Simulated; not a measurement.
# B2Ir3Er, PBE: a self-consistent calculation at fixed positions

Program: an electronic-structure code (development build), plane waves with its own PAW datasets. The cell matches entry 1510668 of the Crystallography Open Database, at 0.992 times its volume per atom.

## Input

Lengths are in Å, energies in eV and positions fractional. Keys for the starting density, mixing and convergence are left out.

```yaml
crystal:
  lattice:
    - [5.394615, 0.0, 0.0]
    - [2.697308, -4.677029, 0.0]
    - [0.064767, 0.0, -3.092075]
  atoms:
    - { symbol: B, position: [0.333, 0.334, 0.0] }
    - { symbol: B, position: [0.667, 0.666, 0.0] }
    - { symbol: Ir, position: [0.5, 0.5, 0.5] }
    - { symbol: Ir, position: [0.0, 0.5, 0.5] }
    - { symbol: Ir, position: [0.5, 0.0, 0.5] }
    - { symbol: Er, position: [0.0, 0.0, 0.0] }
kpoints:
  mp_grid: { grid: [4, 4, 6], shift: [0.0, 0.5, 0.5] }
magnetization:
  spin_polarized: false
scf:
  occupations: { method: fermi_dirac }
  lower_state_search: "off"
hamiltonian:
  pseudopotentials: { kind: paw }
  xc: pbe
basis:
  ecutwfc: 420
```

## Result

- Free energy: -48207.4222 eV per cell, -8034.5704 eV per atom (its zero depends on the PAW datasets)
- Energy extrapolated to zero smearing: -48207.1176 eV per cell
- Valence electrons: 79
- k-points at the start of the run: 30
- Spin: not polarised

Electrons near each atom are the smooth valence density's integral over a sphere (radii in Å: B 1.15, Ir 1.40, Er 1.40). The spheres may overlap, only waves up to 11 Å⁻¹ are summed, and the values aren't ionic charges.

| Atom | Electrons |
|---|---|
| B 1 | 3.26 |
| B 2 | 3.26 |
| Ir 3 | 16.42 |
| Ir 4 | 16.42 |
| Ir 5 | 16.41 |
| Er 6 | 20.11 |

Long-wave Fourier components of the smooth valence density, as its integral over the cell times exp(-iG·r), in electrons:

| h k l | d, Å | Re | Im |
|---|---|---|---|
| 0 1 0 | 4.677 | 2.47 | 0.00 |
| 1 0 0 | 4.672 | 2.49 | 0.00 |
| 1 1 0 | 4.672 | 2.49 | 0.00 |
| 0 0 1 | 3.092 | -13.0 | 0.00 |
| 1 2 0 | 2.699 | 6.67 | 0.00 |
| 1 -1 0 | 2.699 | 6.67 | 0.00 |
| 2 1 0 | 2.697 | 6.67 | 0.00 |
| 1 0 1 | 2.600 | 20.5 | 0.00 |
| 1 1 1 | 2.600 | 20.5 | 0.00 |
| 0 1 1 | 2.579 | 20.4 | 0.00 |
| 0 1 -1 | 2.579 | 20.4 | 0.00 |
| 1 0 -1 | 2.557 | 20.2 | 0.00 |
| 1 1 -1 | 2.557 | 20.2 | 0.00 |
| 0 2 0 | 2.338 | 33.1 | 0.00 |

This state isn't known to be the ground state.
